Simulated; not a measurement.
# N6Cs2VK, r2SCAN: a self-consistent calculation at fixed positions

Program: an electronic-structure code (development build), plane waves with its own PAW datasets. The cell is a known structure type with other elements put in, at an estimated volume. It was generated, and needn't be a real material.

## Input

Lengths are in Å, energies in eV and positions fractional. Keys for the starting density, mixing and convergence are left out.

```yaml
crystal:
  lattice:
    - [0.0, 5.9916905, 0.0]
    - [5.9916905, 0.0, 0.0]
    - [2.99584525, 2.99584525, -4.39204809]
  atoms:
    - { symbol: "N", position: [0.218, 0.218, 0.564] }
    - { symbol: "N", position: [0.782, 0.782, 0.436] }
    - { symbol: "N", position: [0.21, 0.21, 0.0] }
    - { symbol: "N", position: [0.21, 0.79, 0.0] }
    - { symbol: "N", position: [0.79, 0.79, 0.0] }
    - { symbol: "N", position: [0.79, 0.21, 0.0] }
    - { symbol: Cs, position: [0.25, 0.75, 0.5] }
    - { symbol: Cs, position: [0.75, 0.25, 0.5] }
    - { symbol: V, position: [0.0, 0.0, 0.0] }
    - { symbol: K, position: [0.5, 0.5, 0.0] }
kpoints:
  mp_grid: { grid: [4, 4, 4], shift: [0.0, 0.0, 0.5] }
magnetization:
  spin_polarized: false
scf:
  occupations: { method: gaussian, width: 0.0152 }
  lower_state_search: "off"
hamiltonian:
  pseudopotentials: { kind: paw }
  xc: r2scan
basis:
  ecutwfc: 500
```

## Result

- Free energy: -18126.5033 eV per cell, -1812.6503 eV per atom (its zero depends on the PAW datasets)
- Energy extrapolated to zero smearing: -18126.5028 eV per cell
- Valence electrons: 70
- k-points at the start of the run: 11
- Spin: not polarised

Electrons near each atom are the smooth valence density's integral over a sphere (radii in Å: N 1.02, Cs 1.40, V 1.40, K 1.40). The spheres may overlap, only waves up to 11 Å⁻¹ are summed, and the values aren't ionic charges.

| Atom | Electrons |
|---|---|
| N 1 | 4.49 |
| N 2 | 4.49 |
| N 3 | 4.60 |
| N 4 | 4.60 |
| N 5 | 4.60 |
| N 6 | 4.60 |
| Cs 7 | 6.73 |
| Cs 8 | 6.73 |
| V 9 | 14.86 |
| K 10 | 8.11 |

Long-wave Fourier components of the smooth valence density, as its integral over the cell times exp(-iG·r), in electrons:

| h k l | d, Å | Re | Im |
|---|---|---|---|
| 0 1 0 | 4.950 | 9.69 | 0.00 |
| 0 1 1 | 4.950 | 9.69 | 0.00 |
| 1 0 0 | 4.950 | 9.69 | 0.00 |
| 1 0 1 | 4.950 | 9.69 | 0.00 |
| 0 0 1 | 4.392 | 15.4 | 0.00 |
| 1 1 1 | 4.237 | 15.8 | 0.00 |
| 1 -1 0 | 4.237 | 15.8 | 0.00 |
| 1 1 0 | 3.049 | 14.3 | 0.00 |
| 1 1 2 | 3.049 | 14.3 | 0.00 |
| 1 -1 1 | 3.049 | 14.3 | 0.00 |
| 1 -1 -1 | 3.049 | 14.3 | 0.00 |
| 0 2 1 | 2.996 | 14.2 | 0.00 |
| 2 0 1 | 2.996 | 14.2 | 0.00 |
| 0 1 2 | 2.631 | 2.61 | 0.00 |

This state isn't known to be the ground state.
